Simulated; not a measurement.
# Cu4Al4S8Pt4As8, r2SCAN: a self-consistent calculation at fixed positions

Program: an electronic-structure code (development build), plane waves with its own PAW datasets. The cell is a stack of two films. It was generated, and needn't be a real material.

## Input

Lengths are in Å, energies in eV and positions fractional. Keys for the starting density, mixing and convergence are left out.

```yaml
crystal:
  lattice:
    - [5.793594, -0.142746, 0.028247]
    - [-0.142746, 5.602697, -0.073697]
    - [0.08158, -0.212847, 16.655498]
  atoms:
    - { symbol: Cu, position: [0.366618, 0.490968, 0.236654] }
    - { symbol: Cu, position: [0.877553, 0.013706, 0.525336] }
    - { symbol: Cu, position: [0.888438, 0.53551, 0.110932] }
    - { symbol: Cu, position: [0.35897, 0.03437, 0.391629] }
    - { symbol: Al, position: [0.874983, 0.002382, 0.253864] }
    - { symbol: Al, position: [0.341958, 0.536656, 0.538753] }
    - { symbol: Al, position: [0.360976, 0.986099, 0.100644] }
    - { symbol: Al, position: [0.890245, 0.515505, 0.388382] }
    - { symbol: S, position: [0.640739, 0.768456, 0.175197] }
    - { symbol: S, position: [0.124464, 0.262036, 0.465562] }
    - { symbol: S, position: [0.574419, 0.262034, 0.035374] }
    - { symbol: S, position: [0.096856, 0.774282, 0.330463] }
    - { symbol: S, position: [0.121743, 0.249713, 0.171375] }
    - { symbol: S, position: [0.63304, 0.725634, 0.478029] }
    - { symbol: S, position: [0.14818, 0.777621, 0.039762] }
    - { symbol: S, position: [0.629066, 0.24693, 0.312806] }
    - { symbol: Pt, position: [0.833922, 0.423742, 0.884655] }
    - { symbol: Pt, position: [0.338162, 0.415871, 0.675755] }
    - { symbol: Pt, position: [0.331627, 0.931661, 0.878986] }
    - { symbol: Pt, position: [0.836753, 0.932185, 0.673457] }
    - { symbol: As, position: [0.21418, 0.800408, 0.62973] }
    - { symbol: As, position: [0.960413, 0.012155, 0.827263] }
    - { symbol: As, position: [0.712076, 0.545897, 0.727435] }
    - { symbol: As, position: [0.462079, 0.300608, 0.928377] }
    - { symbol: As, position: [0.442485, 0.018821, 0.713672] }
    - { symbol: As, position: [0.723286, 0.816949, 0.922732] }
    - { symbol: As, position: [0.955716, 0.298223, 0.621544] }
    - { symbol: As, position: [0.249128, 0.546995, 0.829201] }
kpoints:
  mp_grid: { grid: [3, 3, 1], shift: [0.5, 0.0, 0.0] }
magnetization:
  spin_polarized: false
scf:
  occupations: { method: fermi_dirac }
  lower_state_search: "off"
hamiltonian:
  pseudopotentials: { kind: paw }
  xc: r2scan
basis:
  ecutwfc: 500
```

## Result

- Free energy: -125005.0432 eV per cell, -4464.4658 eV per atom (its zero depends on the PAW datasets)
- Energy extrapolated to zero smearing: -125004.9176 eV per cell
- Valence electrons: 328
- k-points at the start of the run: 5
- Spin: not polarised

Electrons near each atom are the smooth valence density's integral over a sphere (radii in Å: Cu 1.40, Al 1.40, S 1.32, Pt 1.40, As 1.40). The spheres may overlap, only waves up to 11 Å⁻¹ are summed, and the values aren't ionic charges.

| Atom | Electrons |
|---|---|
| Cu 1 | 18.50 |
| Cu 2 | 18.91 |
| Cu 3 | 18.54 |
| Cu 4 | 18.59 |
| Al 5 | 2.40 |
| Al 6 | 2.65 |
| Al 7 | 2.79 |
| Al 8 | 2.31 |
| S 9 | 5.52 |
| S 10 | 5.60 |
| S 11 | 5.82 |
| S 12 | 5.60 |
| S 13 | 5.52 |
| S 14 | 5.49 |
| S 15 | 5.54 |
| S 16 | 5.48 |
| Pt 17 | 17.15 |
| Pt 18 | 17.38 |
| Pt 19 | 17.35 |
| Pt 20 | 17.38 |
| As 21 | 14.65 |
| As 22 | 14.25 |
| As 23 | 14.14 |
| As 24 | 14.99 |
| As 25 | 14.34 |
| As 26 | 14.22 |
| As 27 | 14.45 |
| As 28 | 14.21 |

Long-wave Fourier components of the smooth valence density, as its integral over the cell times exp(-iG·r), in electrons:

| h k l | d, Å | Re | Im |
|---|---|---|---|
| 0 0 1 | 16.651 | 4.38 | 73.7 |
| 0 0 2 | 8.325 | -27.9 | 2.34 |
| 1 0 0 | 5.788 | 1.63 | -5.21 |
| 0 1 0 | 5.596 | 4.26 | 0.65 |
| 0 0 3 | 5.550 | -0.11 | 25.6 |
| 1 0 1 | 5.482 | -23.3 | 22.9 |
| 1 0 -1 | 5.452 | -1.24 | 3.07 |
| 0 1 -1 | 5.346 | -34.8 | -12.7 |
| 0 1 1 | 5.264 | -43.9 | 27.0 |
| 1 0 2 | 4.772 | 33.9 | -8.53 |
| 1 0 -2 | 4.733 | 3.37 | 53.8 |
| 0 1 -2 | 4.700 | 23.8 | -30.8 |
| 0 1 2 | 4.590 | 32.7 | 21.8 |
| 0 0 4 | 4.163 | -54.4 | 41.0 |

This state isn't known to be the ground state.
